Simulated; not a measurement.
# Hf4Ge8, PBEsol: a self-consistent calculation at fixed positions

Program: an electronic-structure code (development build), plane waves with its own PAW datasets. The cell is a known structure type with other elements put in, at an estimated volume. It was generated, and needn't be a real material.

## Input

Lengths are in Å, energies in eV and positions fractional. Keys for the starting density, mixing and convergence are left out.

```yaml
crystal:
  lattice:
    - [5.313699, 0.0, 0.0]
    - [-2.65685, 4.601802, 0.0]
    - [0.0, 0.0, 8.73702]
  atoms:
    - { symbol: Hf, position: [0.3333, 0.6667, 0.063] }
    - { symbol: Hf, position: [0.6666, 0.3333, 0.563] }
    - { symbol: Hf, position: [0.3333, 0.6667, 0.437] }
    - { symbol: Hf, position: [0.6667, 0.3334, 0.937] }
    - { symbol: Ge, position: [0.833, 0.666, 0.25] }
    - { symbol: Ge, position: [0.167, 0.833, 0.75] }
    - { symbol: Ge, position: [0.334, 0.167, 0.25] }
    - { symbol: Ge, position: [0.167, 0.334, 0.75] }
    - { symbol: Ge, position: [0.833, 0.167, 0.25] }
    - { symbol: Ge, position: [0.666, 0.833, 0.75] }
    - { symbol: Ge, position: [0.0, 0.0, 0.0] }
    - { symbol: Ge, position: [0.0, 0.0, 0.5] }
kpoints:
  mp_grid: { grid: [4, 4, 2], shift: [0.0, 0.0, 0.5] }
magnetization:
  spin_polarized: false
scf:
  occupations: { method: fermi_dirac }
  lower_state_search: "off"
hamiltonian:
  pseudopotentials: { kind: paw }
  xc: pbesol
basis:
  ecutwfc: 420
```

## Result

- Free energy: -96419.6931 eV per cell, -8034.9744 eV per atom (its zero depends on the PAW datasets)
- Energy extrapolated to zero smearing: -96419.5388 eV per cell
- Valence electrons: 216
- k-points at the start of the run: 10
- Spin: not polarised

Electrons near each atom are the smooth valence density's integral over a sphere (radii in Å: Hf 1.40, Ge 1.40). The spheres may overlap, only waves up to 11 Å⁻¹ are summed, and the values aren't ionic charges.

| Atom | Electrons |
|---|---|
| Hf 1 | 24.04 |
| Hf 2 | 24.04 |
| Hf 3 | 24.04 |
| Hf 4 | 24.04 |
| Ge 5 | 13.13 |
| Ge 6 | 13.13 |
| Ge 7 | 13.13 |
| Ge 8 | 13.13 |
| Ge 9 | 13.13 |
| Ge 10 | 13.13 |
| Ge 11 | 13.08 |
| Ge 12 | 13.08 |

Long-wave Fourier components of the smooth valence density, as its integral over the cell times exp(-iG·r), in electrons:

| h k l | d, Å | Re | Im |
|---|---|---|---|
| 1 0 0 | 4.602 | -8.07 | -0.01 |
| 0 1 0 | 4.602 | -8.07 | 0.01 |
| 1 -1 0 | 4.602 | -8.08 | -0.01 |
| 0 0 2 | 4.369 | 13.3 | 0.00 |
| 0 1 1 | 4.072 | 7.84 | 0.00 |
| 0 1 -1 | 4.072 | -7.86 | 0.01 |
| 1 0 1 | 4.072 | -7.84 | 0.00 |
| 1 0 -1 | 4.072 | 7.86 | 0.01 |
| 1 -1 1 | 4.072 | 7.84 | 0.01 |
| 1 -1 -1 | 4.072 | -7.84 | -0.01 |
| 0 1 2 | 3.168 | -15.2 | 0.00 |
| 0 1 -2 | 3.168 | -15.1 | 0.01 |
| 1 0 2 | 3.168 | -15.2 | 0.00 |
| 1 0 -2 | 3.168 | -15.1 | -0.01 |

This state isn't known to be the ground state.
